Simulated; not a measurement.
# O4Zr2, a composed functional: a self-consistent calculation at fixed positions

Program: an electronic-structure code (development build), plane waves with its own PAW datasets. The cell matches entry 1539831 of the Crystallography Open Database, at 0.980 times its volume per atom.

## Input

Lengths are in Å, energies in eV and positions fractional. Keys for the starting density, mixing and convergence are left out.

```yaml
crystal:
  lattice:
    - [3.56795485, 0.0, 0.0]
    - [0.0, 3.56795485, 0.0]
    - [0.0, 0.0, 5.14490427]
  atoms:
    - { symbol: O, position: [0.25, 0.25, 0.454] }
    - { symbol: O, position: [0.25, 0.25, 0.954] }
    - { symbol: O, position: [0.75, 0.75, 0.546] }
    - { symbol: O, position: [0.75, 0.75, 0.046] }
    - { symbol: Zr, position: [0.75, 0.25, 0.25] }
    - { symbol: Zr, position: [0.25, 0.75, 0.75] }
kpoints:
  mp_grid: { grid: [5, 5, 4], shift: [0.0, 0.0, 0.0] }
magnetization:
  spin_polarized: false
scf:
  occupations: { method: tetrahedron }
  lower_state_search: "off"
hamiltonian:
  pseudopotentials: { kind: paw }
  xc: { exchange: { slater: 0.39, pbe: 0.61 }, correlation: pbesol }
basis:
  ecutwfc: 420
```

## Result

- Free energy: -10519.3685 eV per cell, -1753.2281 eV per atom (its zero depends on the PAW datasets)
- Valence electrons: 48
- k-points at the start of the run: 18
- Spin: not polarised

Electrons near each atom are the smooth valence density's integral over a sphere (radii in Å: O 0.95, Zr 1.40). The spheres may overlap, only waves up to 11 Å⁻¹ are summed, and the values aren't ionic charges.

| Atom | Electrons |
|---|---|
| O 1 | 5.80 |
| O 2 | 5.80 |
| O 3 | 5.80 |
| O 4 | 5.80 |
| Zr 5 | 10.38 |
| Zr 6 | 10.38 |

Long-wave Fourier components of the smooth valence density, as its integral over the cell times exp(-iG·r), in electrons:

| h k l | d, Å | Re | Im |
|---|---|---|---|
| 0 1 1 | 2.932 | -11.4 | 0.00 |
| 0 1 -1 | 2.932 | 11.4 | 0.00 |
| 1 0 1 | 2.932 | 11.4 | 0.00 |
| 1 0 -1 | 2.932 | -11.4 | 0.00 |
| 0 0 2 | 2.572 | 3.83 | 0.00 |
| 1 1 0 | 2.523 | -6.54 | 0.00 |
| 1 -1 0 | 2.523 | 6.54 | 0.00 |
| 0 1 2 | 2.087 | 7.12 | 0.00 |
| 0 1 -2 | 2.087 | -7.12 | 0.00 |
| 1 0 2 | 2.087 | 7.12 | 0.00 |
| 1 0 -2 | 2.087 | -7.12 | 0.00 |
| 1 1 2 | 1.801 | -13.7 | 0.00 |
| 1 1 -2 | 1.801 | -13.7 | 0.00 |
| 1 -1 2 | 1.801 | 13.7 | 0.00 |

This state isn't known to be the ground state.
